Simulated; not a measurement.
# Er2Co6, r2SCAN: a self-consistent calculation at fixed positions

Program: an electronic-structure code (development build), plane waves with its own PAW datasets. The cell is a known structure type with other elements put in, at an estimated volume. It was generated, and needn't be a real material.

## Input

Lengths are in Å, energies in eV and positions fractional. Keys for the starting density, mixing and convergence are left out.

```yaml
crystal:
  lattice:
    - [3.147465, 5.451566, 0.0]
    - [-3.147465, 5.451566, 0.0]
    - [0.0, 0.0, 3.519993]
  atoms:
    - { symbol: Er, position: [0.6667, 0.6666, 0.25] }
    - { symbol: Er, position: [0.3334, 0.3333, 0.75] }
    - { symbol: Co, position: [0.2996, 0.0863, 0.25] }
    - { symbol: Co, position: [0.9137, 0.3859, 0.75] }
    - { symbol: Co, position: [0.6141, 0.2996, 0.25] }
    - { symbol: Co, position: [0.7004, 0.9137, 0.75] }
    - { symbol: Co, position: [0.0863, 0.6141, 0.25] }
    - { symbol: Co, position: [0.3859, 0.7004, 0.75] }
kpoints:
  mp_grid: { grid: [4, 4, 5], shift: [0.0, 0.0, 0.0] }
magnetization:
  spin_polarized: false
scf:
  occupations: { method: methfessel_paxton, width: 0.0255 }
hamiltonian:
  pseudopotentials: { kind: paw }
  xc: r2scan
basis:
  ecutwfc: 500
```

## Result

- Free energy: -54970.1002 eV per cell, -6871.2625 eV per atom (its zero depends on the PAW datasets)
- Energy extrapolated to zero smearing: -54970.1002 eV per cell
- Valence electrons: 146
- k-points at the start of the run: 42 (the crystal's symmetry wasn't imposed)
- Spin: not polarised

Electrons near each atom are the smooth valence density's integral over a sphere (radii in Å: Er 1.40, Co 1.39). The spheres may overlap, only waves up to 11 Å⁻¹ are summed, and the values aren't ionic charges.

| Atom | Electrons |
|---|---|
| Er 1 | 20.91 |
| Er 2 | 20.91 |
| Co 3 | 16.64 |
| Co 4 | 16.64 |
| Co 5 | 16.64 |
| Co 6 | 16.64 |
| Co 7 | 16.64 |
| Co 8 | 16.64 |

Long-wave Fourier components of the smooth valence density, as its integral over the cell times exp(-iG·r), in electrons:

| h k l | d, Å | Re | Im |
|---|---|---|---|
| 0 1 0 | 5.452 | -25.3 | -0.01 |
| 1 0 0 | 5.452 | -25.3 | 0.01 |
| 1 1 0 | 5.452 | -25.3 | 0.00 |
| 0 0 1 | 3.520 | 0.02 | 0.00 |
| 1 -1 0 | 3.147 | 0.33 | -0.02 |
| 1 2 0 | 3.147 | 0.33 | 0.01 |
| 2 1 0 | 3.147 | 0.33 | -0.01 |
| 0 1 1 | 2.957 | 4.54 | 0.01 |
| 0 1 -1 | 2.957 | -4.57 | -0.01 |
| 1 0 1 | 2.957 | 4.54 | -0.01 |
| 1 0 -1 | 2.957 | -4.57 | 0.01 |
| 1 1 1 | 2.957 | -4.58 | 0.00 |
| 1 1 -1 | 2.957 | 4.54 | 0.00 |
| 0 2 0 | 2.726 | -18.3 | -0.01 |

This state isn't known to be the ground state.
